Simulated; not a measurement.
# Pb3Yb, r2SCAN: a self-consistent calculation at fixed positions

Program: an electronic-structure code (development build), plane waves with its own PAW datasets. The cell is strained, with displaced atoms. It was generated, and needn't be a real material.

## Input

Lengths are in Å, energies in eV and positions fractional. Keys for the starting density, mixing and convergence are left out.

```yaml
crystal:
  lattice:
    - [4.996765, -0.010484, 0.010722]
    - [-0.010484, 4.941733, 0.018971]
    - [0.010722, 0.018971, 4.9235]
  atoms:
    - { symbol: Pb, position: [0.99503, 0.520004, 0.497347] }
    - { symbol: Pb, position: [0.504365, 0.99456, 0.485459] }
    - { symbol: Pb, position: [0.493449, 0.50731, 0.997318] }
    - { symbol: Yb, position: [0.008188, 0.008844, 0.990962] }
kpoints:
  mp_grid: { grid: [4, 4, 4], shift: [0.5, 0.5, 0.0] }
magnetization:
  spin_polarized: true
scf:
  occupations: { method: gaussian, width: 0.0365 }
hamiltonian:
  pseudopotentials: { kind: paw }
  xc: r2scan
basis:
  ecutwfc: 500
```

## Result

- Free energy: -49570.0106 eV per cell, -12392.5026 eV per atom (its zero depends on the PAW datasets)
- Energy extrapolated to zero smearing: -49570.0098 eV per cell
- Valence electrons: 66
- k-points at the start of the run: 32
- Spin: collinear
- Total spin moment of the cell: about 0.1 μB

Electrons near each atom are the smooth valence density's integral over a sphere (radii in Å: Pb 1.40, Yb 1.40). The spheres may overlap, only waves up to 11 Å⁻¹ are summed, and the values aren't ionic charges. The spin moments are the program's own, from other spheres that don't overlap.

| Atom | Electrons | Spin moment, μB |
|---|---|---|
| Pb 1 | 12.02 | 0.00 |
| Pb 2 | 12.02 | 0.00 |
| Pb 3 | 12.02 | 0.04 |
| Yb 4 | 21.97 | 0.03 |

Long-wave Fourier components of the smooth valence density, as its integral over the cell times exp(-iG·r), in electrons:

| h k l | d, Å | Re | Im |
|---|---|---|---|
| 1 0 0 | 4.997 | 9.47 | -0.86 |
| 0 1 0 | 4.942 | 9.54 | 1.10 |
| 0 0 1 | 4.923 | 9.51 | 0.17 |
| 1 -1 0 | 3.521 | 9.21 | 0.00 |
| 1 0 1 | 3.515 | 9.10 | -0.28 |
| 1 1 0 | 3.506 | 9.04 | -1.19 |
| 0 1 1 | 3.501 | 9.12 | -1.75 |
| 1 0 -1 | 3.499 | 8.93 | -3.29 |
| 0 1 -1 | 3.474 | 8.91 | -2.17 |
| 1 1 1 | 2.868 | 37.3 | -0.58 |
| 1 -1 -1 | 2.867 | 37.2 | -0.44 |
| 1 -1 1 | 2.861 | 37.1 | 3.14 |
| 1 1 -1 | 2.845 | 36.8 | -4.13 |
| 2 0 0 | 2.498 | 32.5 | -0.96 |

This state isn't known to be the ground state.
